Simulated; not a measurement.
# As4C2Zn2, r2SCAN with spin-orbit coupling: a self-consistent calculation at fixed positions

Program: an electronic-structure code (development build), plane waves with its own PAW datasets. The cell is a known structure type with other elements put in, at an estimated volume. It was generated, and needn't be a real material.

## Input

Lengths are in Å, energies in eV and positions fractional. Keys for the starting density, mixing and convergence are left out.

```yaml
crystal:
  lattice:
    - [0.0, 5.427651, 0.0]
    - [5.427651, 0.0, 0.0]
    - [2.713826, 2.713826, -5.336712]
  atoms:
    - { symbol: As, position: [0.375, 0.389, 0.75] }
    - { symbol: As, position: [0.611, 0.125, 0.25] }
    - { symbol: As, position: [0.875, 0.861, 0.75] }
    - { symbol: As, position: [0.139, 0.625, 0.25] }
    - { symbol: C, position: [0.5, 0.5, 0.0] }
    - { symbol: C, position: [0.25, 0.75, 0.5] }
    - { symbol: Zn, position: [0.0, 0.0, 0.0] }
    - { symbol: Zn, position: [0.75, 0.25, 0.5] }
kpoints:
  mp_grid: { grid: [4, 4, 4], shift: [0.0, 0.0, 0.5] }
magnetization:
  noncollinear: true
  spin_orbit: true
scf:
  occupations: { method: fermi_dirac }
hamiltonian:
  pseudopotentials: { kind: paw_fr }
  xc: r2scan
basis:
  ecutwfc: 500
```

## Result

- Free energy: -26590.8496 eV per cell, -3323.8562 eV per atom (its zero depends on the PAW datasets)
- Energy extrapolated to zero smearing: -26590.8475 eV per cell
- Valence electrons: 92
- k-points at the start of the run: 11
- Spin: spinor wavefunctions, with every site's spin moment under 0.01 μB

Electrons near each atom are the smooth valence density's integral over a sphere (radii in Å: As 1.40, C 1.06, Zn 1.40). The spheres may overlap, only waves up to 11 Å⁻¹ are summed, and the values aren't ionic charges.

| Atom | Electrons |
|---|---|
| As 1 | 14.03 |
| As 2 | 14.03 |
| As 3 | 14.03 |
| As 4 | 14.03 |
| C 5 | 3.33 |
| C 6 | 3.33 |
| Zn 7 | 11.64 |
| Zn 8 | 11.64 |

Long-wave Fourier components of the smooth valence density, as its integral over the cell times exp(-iG·r), in electrons:

| h k l | d, Å | Re | Im |
|---|---|---|---|
| 0 1 1 | 4.838 | 5.52 | 5.52 |
| 1 0 1 | 4.838 | 5.52 | -5.52 |
| 0 1 0 | 4.838 | 5.52 | -5.52 |
| 1 0 0 | 4.838 | 5.52 | 5.52 |
| 1 -1 1 | 3.116 | 22.0 | 40.9 |
| 1 -1 -1 | 3.116 | 22.0 | -40.9 |
| 1 1 0 | 3.116 | 22.0 | 40.9 |
| 1 1 2 | 3.116 | 22.0 | -40.9 |
| 0 1 2 | 2.975 | 7.49 | -7.49 |
| 0 1 -1 | 2.975 | 7.49 | 7.49 |
| 1 0 2 | 2.975 | 7.49 | 7.49 |
| 1 0 -1 | 2.975 | 7.49 | -7.49 |
| 0 2 1 | 2.714 | -17.3 | 0.00 |
| 2 0 1 | 2.714 | -17.3 | 0.00 |

This state isn't known to be the ground state.
